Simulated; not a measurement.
# Cu2Ba2Te6Y2, LDA: a self-consistent calculation at fixed positions

Program: an electronic-structure code (development build), plane waves with its own PAW datasets. The cell is a slab in vacuum. It was generated, and needn't be a real material.

## Input

Lengths are in Å, energies in eV and positions fractional. Keys for the starting density, mixing and convergence are left out.

```yaml
crystal:
  lattice:
    - [11.335244, 0.0, 0.0]
    - [0.000586, 4.419353, 0.0]
    - [0.0, 0.0, 20.21288941]
  atoms:
    - { symbol: Cu, position: [0.740277, 0.285039, 0.47384907] }
    - { symbol: Cu, position: [0.239002, 0.248567, 0.43096244] }
    - { symbol: Ba, position: [0.759387, 0.84084, 0.63349932] }
    - { symbol: Ba, position: [0.262075, 0.326318, 0.62816359] }
    - { symbol: Te, position: [0.936426, 0.346795, 0.56815758] }
    - { symbol: Te, position: [0.445741, 0.349311, 0.36650068] }
    - { symbol: Te, position: [0.042191, 0.311895, 0.37098786] }
    - { symbol: Te, position: [0.542446, 0.269262, 0.55469167] }
    - { symbol: "Y", position: [0.001845, 0.758255, 0.45775371] }
    - { symbol: "Y", position: [0.503661, 0.758609, 0.45051049] }
    - { symbol: Te, position: [0.777093, 0.8324, 0.41023498] }
    - { symbol: Te, position: [0.248089, 0.798968, 0.50981811] }
kpoints:
  mp_grid: { grid: [2, 4, 1], shift: [0.5, 0.0, 0.0] }
magnetization:
  spin_polarized: false
scf:
  occupations: { method: fermi_dirac }
hamiltonian:
  pseudopotentials: { kind: paw }
  xc: lda
basis:
  ecutwfc: 420
```

## Result

- Free energy: -73133.4307 eV per cell, -6094.4526 eV per atom (its zero depends on the PAW datasets)
- Energy extrapolated to zero smearing: -73133.3778 eV per cell
- Valence electrons: 176
- k-points at the start of the run: 4
- Spin: not polarised

Electrons near each atom are the smooth valence density's integral over a sphere (radii in Å: Cu 1.40, Ba 1.40, Te 1.40, Y 1.40). The spheres may overlap, only waves up to 11 Å⁻¹ are summed, and the values aren't ionic charges.

| Atom | Electrons |
|---|---|
| Cu 1 | 18.46 |
| Cu 2 | 18.45 |
| Ba 3 | 7.35 |
| Ba 4 | 7.34 |
| Te 5 | 14.21 |
| Te 6 | 14.27 |
| Te 7 | 14.27 |
| Te 8 | 14.19 |
| Y 9 | 9.05 |
| Y 10 | 8.97 |
| Te 11 | 14.26 |
| Te 12 | 14.28 |

Long-wave Fourier components of the smooth valence density, as its integral over the cell times exp(-iG·r), in electrons:

| h k l | d, Å | Re | Im |
|---|---|---|---|
| 0 0 1 | 20.213 | -149 | -22.1 |
| 1 0 0 | 11.335 | 2.47 | 0.75 |
| 0 0 2 | 10.106 | 86.1 | 34.3 |
| 1 0 1 | 9.887 | -8.35 | -2.35 |
| 1 0 -1 | 9.887 | 4.56 | -1.44 |
| 1 0 2 | 7.543 | 8.67 | 5.50 |
| 1 0 -2 | 7.543 | -8.41 | 2.75 |
| 0 0 3 | 6.738 | -21.6 | -32.6 |
| 1 0 3 | 5.792 | -2.73 | -7.64 |
| 1 0 -3 | 5.792 | 7.87 | -2.46 |
| 2 0 0 | 5.668 | -14.1 | 5.47 |
| 2 0 1 | 5.457 | 14.6 | -9.96 |
| 2 0 -1 | 5.457 | 16.2 | 3.54 |
| 0 0 4 | 5.053 | -16.4 | 20.7 |

This state isn't known to be the ground state.
